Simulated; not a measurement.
# Ta2O8Nd2, a composed functional: a self-consistent calculation at fixed positions

Program: an electronic-structure code (development build), plane waves with its own PAW datasets. The cell is a known structure type with other elements put in, at an estimated volume. It was generated, and needn't be a real material.

## Input

Lengths are in Å, energies in eV and positions fractional. Keys for the starting density, mixing and convergence are left out.

```yaml
crystal:
  lattice:
    - [5.42196, 0.0, 0.0]
    - [0.0, 5.577922, 0.0]
    - [-0.599341, 0.0, 5.195867]
  atoms:
    - { symbol: Ta, position: [0.25, 0.3069, 0.0] }
    - { symbol: Ta, position: [0.75, 0.6931, 0.0] }
    - { symbol: O, position: [0.4965, 0.4348, 0.2688] }
    - { symbol: O, position: [0.0035, 0.4348, 0.7312] }
    - { symbol: O, position: [0.5035, 0.5652, 0.7312] }
    - { symbol: O, position: [0.9965, 0.5652, 0.2688] }
    - { symbol: O, position: [0.0997, 0.0868, 0.2534] }
    - { symbol: O, position: [0.4003, 0.0868, 0.7466] }
    - { symbol: O, position: [0.9003, 0.9132, 0.7466] }
    - { symbol: O, position: [0.5997, 0.9132, 0.2534] }
    - { symbol: Nd, position: [0.25, 0.7656, 0.5] }
    - { symbol: Nd, position: [0.75, 0.2344, 0.5] }
kpoints:
  mp_grid: { grid: [4, 3, 4], shift: [0.0, 0.0, 0.5] }
magnetization:
  spin_polarized: false
scf:
  occupations: { method: fermi_dirac, width: 0.0342 }
  lower_state_search: "off"
hamiltonian:
  pseudopotentials: { kind: paw }
  xc: { exchange: { pbe: 0.79, b88: 0.21 }, correlation: pbe }
basis:
  ecutwfc: 420
```

## Result

- Free energy: -39103.8064 eV per cell, -3258.6505 eV per atom (its zero depends on the PAW datasets)
- Energy extrapolated to zero smearing: -39103.6998 eV per cell
- Valence electrons: 102
- k-points at the start of the run: 16
- Spin: not polarised

Electrons near each atom are the smooth valence density's integral over a sphere (radii in Å: Ta 1.40, O 0.95, Nd 1.40). The spheres may overlap, only waves up to 11 Å⁻¹ are summed, and the values aren't ionic charges.

| Atom | Electrons |
|---|---|
| Ta 1 | 11.40 |
| Ta 2 | 11.40 |
| O 3 | 5.80 |
| O 4 | 5.80 |
| O 5 | 5.80 |
| O 6 | 5.80 |
| O 7 | 5.66 |
| O 8 | 5.66 |
| O 9 | 5.66 |
| O 10 | 5.66 |
| Nd 11 | 11.87 |
| Nd 12 | 11.87 |

Long-wave Fourier components of the smooth valence density, as its integral over the cell times exp(-iG·r), in electrons:

| h k l | d, Å | Re | Im |
|---|---|---|---|
| 0 1 0 | 5.578 | -6.14 | 0.00 |
| 0 0 1 | 5.196 | -4.36 | 0.00 |
| 1 1 0 | 3.875 | -4.74 | 0.00 |
| 1 -1 0 | 3.875 | 4.74 | 0.00 |
| 0 1 1 | 3.802 | -5.37 | 0.00 |
| 0 1 -1 | 3.802 | -5.37 | 0.00 |
| 1 1 -1 | 3.237 | -26.6 | 0.00 |
| 1 -1 -1 | 3.237 | 26.6 | 0.00 |
| 1 1 1 | 2.990 | -25.3 | 0.00 |
| 1 -1 1 | 2.990 | 25.3 | 0.00 |
| 0 2 0 | 2.789 | -1.01 | 0.00 |
| 2 0 0 | 2.693 | -0.74 | 0.00 |
| 0 0 2 | 2.598 | -10.6 | 0.00 |
| 2 0 -1 | 2.511 | 12.3 | 0.00 |

This state isn't known to be the ground state.
